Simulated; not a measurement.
# Au4Ba2P8, PBE: a self-consistent calculation at fixed positions

Program: an electronic-structure code (development build), plane waves with its own PAW datasets. The cell is a slab in vacuum. It was generated, and needn't be a real material.

## Input

Lengths are in Å, energies in eV and positions fractional. Keys for the starting density, mixing and convergence are left out.

```yaml
crystal:
  lattice:
    - [5.407192, 0.0, 0.0]
    - [-2.012144, -11.066658, 0.0]
    - [0.0, 0.0, 19.74332729]
  atoms:
    - { symbol: Au, position: [0.593709, 0.598278, 0.41537192] }
    - { symbol: Au, position: [0.348724, 0.987548, 0.49875464] }
    - { symbol: Au, position: [0.721027, 0.517688, 0.56350318] }
    - { symbol: Au, position: [0.918985, 0.111933, 0.47850102] }
    - { symbol: Ba, position: [0.486212, 0.297135, 0.45910731] }
    - { symbol: Ba, position: [0.825781, 0.809196, 0.52436109] }
    - { symbol: P, position: [0.97522, 0.60123, 0.37501257] }
    - { symbol: P, position: [0.222305, 0.610789, 0.45960385] }
    - { symbol: P, position: [0.403108, 0.905108, 0.3908703] }
    - { symbol: P, position: [0.383699, 0.005057, 0.62172113] }
    - { symbol: P, position: [0.36505, 0.503589, 0.60789706] }
    - { symbol: P, position: [0.074669, 0.461898, 0.52459263] }
    - { symbol: P, position: [0.917734, 0.190368, 0.59661724] }
    - { symbol: P, position: [0.293149, 0.179943, 0.62498743] }
kpoints:
  mp_grid: { grid: [4, 2, 1], shift: [0.5, 0.5, 0.0] }
magnetization:
  spin_polarized: false
scf:
  occupations: { method: fermi_dirac }
hamiltonian:
  pseudopotentials: { kind: paw }
  xc: pbe
basis:
  ecutwfc: 420
```

## Result

- Free energy: -70539.7644 eV per cell, -5038.5546 eV per atom (its zero depends on the PAW datasets)
- Energy extrapolated to zero smearing: -70539.5721 eV per cell
- Valence electrons: 136
- k-points at the start of the run: 4
- Spin: not polarised

Electrons near each atom are the smooth valence density's integral over a sphere (radii in Å: Au 1.40, Ba 1.40, P 1.39). The spheres may overlap, only waves up to 11 Å⁻¹ are summed, and the values aren't ionic charges.

| Atom | Electrons |
|---|---|
| Au 1 | 18.16 |
| Au 2 | 17.93 |
| Au 3 | 18.24 |
| Au 4 | 17.76 |
| Ba 5 | 7.31 |
| Ba 6 | 7.32 |
| P 7 | 4.72 |
| P 8 | 5.08 |
| P 9 | 4.08 |
| P 10 | 4.47 |
| P 11 | 4.83 |
| P 12 | 4.93 |
| P 13 | 4.36 |
| P 14 | 4.64 |

Long-wave Fourier components of the smooth valence density, as its integral over the cell times exp(-iG·r), in electrons:

| h k l | d, Å | Re | Im |
|---|---|---|---|
| 0 0 1 | 19.743 | -121 | -0.20 |
| 0 1 0 | 11.067 | -4.50 | 0.77 |
| 0 0 2 | 9.872 | 84.8 | 1.70 |
| 0 1 1 | 9.654 | 11.4 | 2.60 |
| 0 1 -1 | 9.654 | -7.85 | -2.44 |
| 0 1 2 | 7.367 | -7.01 | -4.08 |
| 0 1 -2 | 7.367 | 18.5 | -0.67 |
| 0 0 3 | 6.581 | -44.3 | -4.31 |
| 0 1 3 | 5.657 | -8.58 | 2.43 |
| 0 1 -3 | 5.657 | -23.7 | 8.49 |
| 0 2 0 | 5.533 | 38.5 | -32.0 |
| 0 2 1 | 5.328 | -41.0 | 31.5 |
| 0 2 -1 | 5.328 | -28.7 | 23.7 |
| 1 0 0 | 5.320 | -13.6 | 11.3 |

This state isn't known to be the ground state.
